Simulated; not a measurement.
# Ba2O6MnW, r2SCAN +U: a self-consistent calculation at fixed positions

Program: an electronic-structure code (development build), plane waves with its own PAW datasets. The cell is strained, with displaced atoms. It was generated, and needn't be a real material.

## Input

Lengths are in Å, energies in eV and positions fractional. Keys for the starting density, mixing and convergence are left out.

```yaml
crystal:
  lattice:
    - [-0.105952, 4.053919, 4.1671]
    - [3.899305, 0.066755, 3.994393]
    - [4.080629, 4.062536, -0.11457]
  atoms:
    - { symbol: Ba, position: [0.300294, 0.246169, 0.205047] }
    - { symbol: Ba, position: [0.72336, 0.776759, 0.75256] }
    - { symbol: O, position: [0.79316, 0.261575, 0.214888] }
    - { symbol: O, position: [0.213516, 0.745346, 0.279621] }
    - { symbol: O, position: [0.200474, 0.790954, 0.765533] }
    - { symbol: O, position: [0.736313, 0.275017, 0.782842] }
    - { symbol: O, position: [0.310907, 0.220058, 0.711102] }
    - { symbol: O, position: [0.758366, 0.725499, 0.239038] }
    - { symbol: Mn, position: [0.029581, 0.953956, 0.019394] }
    - { symbol: W, position: [0.496104, 0.512541, 0.516717] }
kpoints:
  mp_grid: { grid: [4, 4, 4], shift: [0.5, 0.5, 0.0] }
magnetization:
  spin_polarized: true
  magnetic_field: -8.84
scf:
  occupations: { method: fermi_dirac, width: 0.012 }
hamiltonian:
  pseudopotentials: { kind: paw }
  xc: r2scan
  hubbard:
    projectors: all-electron-ortho-atomic
    sites:
      - { species: Mn, l: d, u_eff: 5.58 }
      - { species: W, l: d, u_eff: 2.42 }
basis:
  ecutwfc: 500
```

## Result

- Free energy: -29645.2106 eV per cell, -2964.5211 eV per atom (its zero depends on the PAW datasets)
- Energy extrapolated to zero smearing: -29645.2106 eV per cell
- Valence electrons: 85
- k-points at the start of the run: 32
- Spin: collinear
- Total spin moment of the cell: about -5.0 μB

Electrons near each atom are the smooth valence density's integral over a sphere (radii in Å: Ba 1.40, O 0.95, Mn 1.40, W 1.40). The spheres may overlap, only waves up to 11 Å⁻¹ are summed, and the values aren't ionic charges. The spin moments are the program's own, from other spheres that don't overlap.

| Atom | Electrons | Spin moment, μB |
|---|---|---|
| Ba 1 | 7.44 | 0.00 |
| Ba 2 | 7.46 | 0.00 |
| O 3 | 5.66 | 0.04 |
| O 4 | 5.80 | 0.00 |
| O 5 | 5.82 | 0.04 |
| O 6 | 5.72 | -0.02 |
| O 7 | 5.74 | 0.01 |
| O 8 | 5.74 | 0.01 |
| Mn 9 | 15.38 | -3.29 |
| W 10 | 12.47 | -0.48 |

Long-wave Fourier components of the smooth valence density, as the integral over the cell of the density times exp(-iG·r), in electrons:

| h k l | d, Å | Re | Im |
|---|---|---|---|
| 0 0 1 | 4.811 | 4.91 | -0.31 |
| 1 0 0 | 4.796 | 1.20 | -1.66 |
| 1 1 1 | 4.637 | 3.14 | 1.05 |
| 0 1 0 | 4.535 | 3.13 | 4.03 |
| 1 1 0 | 4.130 | 20.8 | 2.25 |
| 0 1 1 | 4.035 | 20.1 | 1.36 |
| 1 0 1 | 4.024 | 20.1 | -4.33 |
| 1 0 -1 | 2.993 | 15.6 | 5.68 |
| 2 1 1 | 2.904 | 14.0 | -3.61 |
| 1 1 2 | 2.877 | 14.0 | 2.64 |
| 0 1 -1 | 2.860 | 13.0 | -0.34 |
| 1 -1 0 | 2.822 | 12.5 | -10.5 |
| 1 2 1 | 2.790 | 13.2 | -1.05 |
| 2 1 0 | 2.535 | 12.9 | -1.69 |

This state isn't known to be the ground state.
